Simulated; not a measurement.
# Cr4F8, r2SCAN +U: a self-consistent calculation at fixed positions

Program: an electronic-structure code (development build), plane waves with its own PAW datasets. The cell is a known structure type with other elements put in, at an estimated volume. It was generated, and needn't be a real material.

## Input

Lengths are in Å, energies in eV and positions fractional. Keys for the starting density, mixing and convergence are left out.

```yaml
crystal:
  lattice:
    - [4.62651557, 0.0, 0.0]
    - [0.0, 9.15223542, 0.0]
    - [-0.3886878, 0.0, 3.32376282]
  atoms:
    - { symbol: Cr, position: [0.0, 0.0, 0.0], spin: 3.0 }
    - { symbol: Cr, position: [0.0, 0.5, 0.0], spin: 3.0 }
    - { symbol: Cr, position: [0.5, 0.25, 0.5], spin: 3.0 }
    - { symbol: Cr, position: [0.5, 0.75, 0.5], spin: 3.0 }
    - { symbol: F, position: [0.3, 0.15, 0.044], spin: 0.0 }
    - { symbol: F, position: [0.3, 0.65, 0.044], spin: 0.0 }
    - { symbol: F, position: [0.2, 0.4, 0.456], spin: 0.0 }
    - { symbol: F, position: [0.2, 0.9, 0.456], spin: 0.0 }
    - { symbol: F, position: [0.7, 0.35, 0.956], spin: 0.0 }
    - { symbol: F, position: [0.7, 0.85, 0.956], spin: 0.0 }
    - { symbol: F, position: [0.8, 0.1, 0.544], spin: 0.0 }
    - { symbol: F, position: [0.8, 0.6, 0.544], spin: 0.0 }
kpoints:
  mp_grid: { grid: [4, 2, 5], shift: [0.5, 0.5, 0.5] }
magnetization:
  spin_polarized: true
scf:
  occupations: { method: fermi_dirac }
hamiltonian:
  pseudopotentials: { kind: paw }
  xc: r2scan
  hubbard:
    projectors: all-electron-ortho-atomic
    sites: [{ species: Cr, l: d, u_eff: 4.63 }]
basis:
  ecutwfc: 500
```

## Result

- Free energy: -20012.7811 eV per cell, -1667.7318 eV per atom (its zero depends on the PAW datasets)
- Energy extrapolated to zero smearing: -20012.7811 eV per cell
- Valence electrons: 112
- k-points at the start of the run: 10
- Spin: collinear
- Total spin moment of the cell: about 16.0 μB

Electrons near each atom are the smooth valence density's integral over a sphere (radii in Å: Cr 1.40, F 0.96). The spheres may overlap, only waves up to 11 Å⁻¹ are summed, and the values aren't ionic charges. The spin moments are the program's own, from other spheres that don't overlap.

| Atom | Electrons | Spin moment, μB |
|---|---|---|
| Cr 1 | 13.69 | 3.07 |
| Cr 2 | 13.69 | 3.07 |
| Cr 3 | 13.69 | 3.07 |
| Cr 4 | 13.69 | 3.07 |
| F 5 | 6.83 | 0.03 |
| F 6 | 6.83 | 0.03 |
| F 7 | 6.83 | 0.03 |
| F 8 | 6.83 | 0.03 |
| F 9 | 6.83 | 0.03 |
| F 10 | 6.83 | 0.03 |
| F 11 | 6.83 | 0.03 |
| F 12 | 6.83 | 0.03 |

Long-wave Fourier components of the smooth valence density, as its integral over the cell times exp(-iG·r), in electrons:

| h k l | d, Å | Re | Im |
|---|---|---|---|
| 1 2 0 | 3.243 | 43.4 | 0.00 |
| 1 -2 0 | 3.243 | 43.4 | 0.00 |
| 1 0 -1 | 2.855 | 34.6 | 0.00 |
| 0 2 1 | 2.689 | 22.6 | 0.00 |
| 0 2 -1 | 2.689 | 22.6 | 0.00 |
| 1 0 1 | 2.556 | 11.5 | 0.00 |
| 1 2 -1 | 2.422 | -36.4 | 0.00 |
| 1 -2 -1 | 2.422 | 36.4 | 0.00 |
| 2 0 0 | 2.298 | 1.25 | 0.00 |
| 0 4 0 | 2.288 | 1.25 | 0.00 |
| 1 2 1 | 2.231 | -28.4 | 0.00 |
| 1 -2 1 | 2.231 | 28.4 | 0.00 |
| 2 2 0 | 2.053 | 18.7 | 0.00 |
| 2 -2 0 | 2.053 | -18.7 | 0.00 |

This state isn't known to be the ground state.
